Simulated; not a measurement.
# CrCaF6, PBE0: a self-consistent calculation at fixed positions

Program: an electronic-structure code (development build), plane waves with its own PAW datasets. The cell is strained, with displaced atoms. It was generated, and needn't be a real material.

## Input

Lengths are in Å, energies in eV and positions fractional. Keys for the starting density, mixing and convergence are left out.

```yaml
crystal:
  lattice:
    - [2.52018, 4.529937, -0.0461]
    - [-2.734477, 4.653661, 0.098829]
    - [-0.056702, -3.034284, 4.635374]
  atoms:
    - { symbol: Cr, position: [0.933827, 0.019429, 0.998378] }
    - { symbol: Ca, position: [0.487133, 0.516512, 0.525395] }
    - { symbol: F, position: [0.224798, 0.653888, 0.757696] }
    - { symbol: F, position: [0.930095, 0.238722, 0.758529] }
    - { symbol: F, position: [0.675541, 0.90355, 0.757173] }
    - { symbol: F, position: [0.737003, 0.378855, 0.159664] }
    - { symbol: F, position: [0.081895, 0.762359, 0.288614] }
    - { symbol: F, position: [0.34648, 0.067384, 0.241347] }
kpoints:
  mp_grid: { grid: [3, 3, 2], shift: [0, 0, 0] }
magnetization:
  spin_polarized: false
scf:
  occupations: { method: fermi_dirac, width: 0.0622 }
hamiltonian:
  pseudopotentials: { kind: paw }
  xc: pbe0
basis:
  ecutwfc: 420
```

## Result

The hybrid ran on the mesh above. Its free energy and density were then corrected to a 4×4×4 mesh, by adding the change that a PBE run showed between the two meshes.

- Free energy: -10047.0866 eV per cell, -1255.8858 eV per atom (its zero depends on the PAW datasets)
- Valence electrons: 66
- k-points at the start of the run: 10
- Spin: not polarised

Electrons near each atom are the smooth valence density's integral over a sphere (radii in Å: Cr 1.40, Ca 1.40, F 0.96). The spheres may overlap, only waves up to 11 Å⁻¹ are summed, and the values aren't ionic charges.

| Atom | Electrons |
|---|---|
| Cr 1 | 15.44 |
| Ca 2 | 8.91 |
| F 3 | 6.77 |
| F 4 | 6.72 |
| F 5 | 6.93 |
| F 6 | 6.77 |
| F 7 | 6.74 |
| F 8 | 6.70 |

Long-wave Fourier components of the smooth valence density, as its integral over the cell times exp(-iG·r), in electrons:

| h k l | d, Å | Re | Im |
|---|---|---|---|
| 0 0 1 | 4.647 | 7.02 | 2.39 |
| 0 1 0 | 4.481 | 7.30 | 1.26 |
| 1 1 -1 | 4.346 | 8.27 | -1.98 |
| 1 0 0 | 4.201 | 8.21 | 3.53 |
| 1 1 0 | 3.849 | 21.5 | 2.51 |
| 1 0 -1 | 3.833 | 19.0 | 6.87 |
| 0 1 -1 | 3.775 | 16.9 | -4.24 |
| 0 1 1 | 2.863 | 10.0 | -6.16 |
| 1 1 -2 | 2.763 | 17.2 | 4.05 |
| 1 2 -1 | 2.697 | 6.09 | 1.54 |
| 1 0 1 | 2.693 | 7.51 | 8.49 |
| 1 -1 0 | 2.622 | -0.08 | 3.52 |
| 2 1 -1 | 2.590 | -9.42 | 6.99 |
| 1 0 -2 | 2.411 | -5.71 | 0.79 |

This state isn't known to be the ground state.
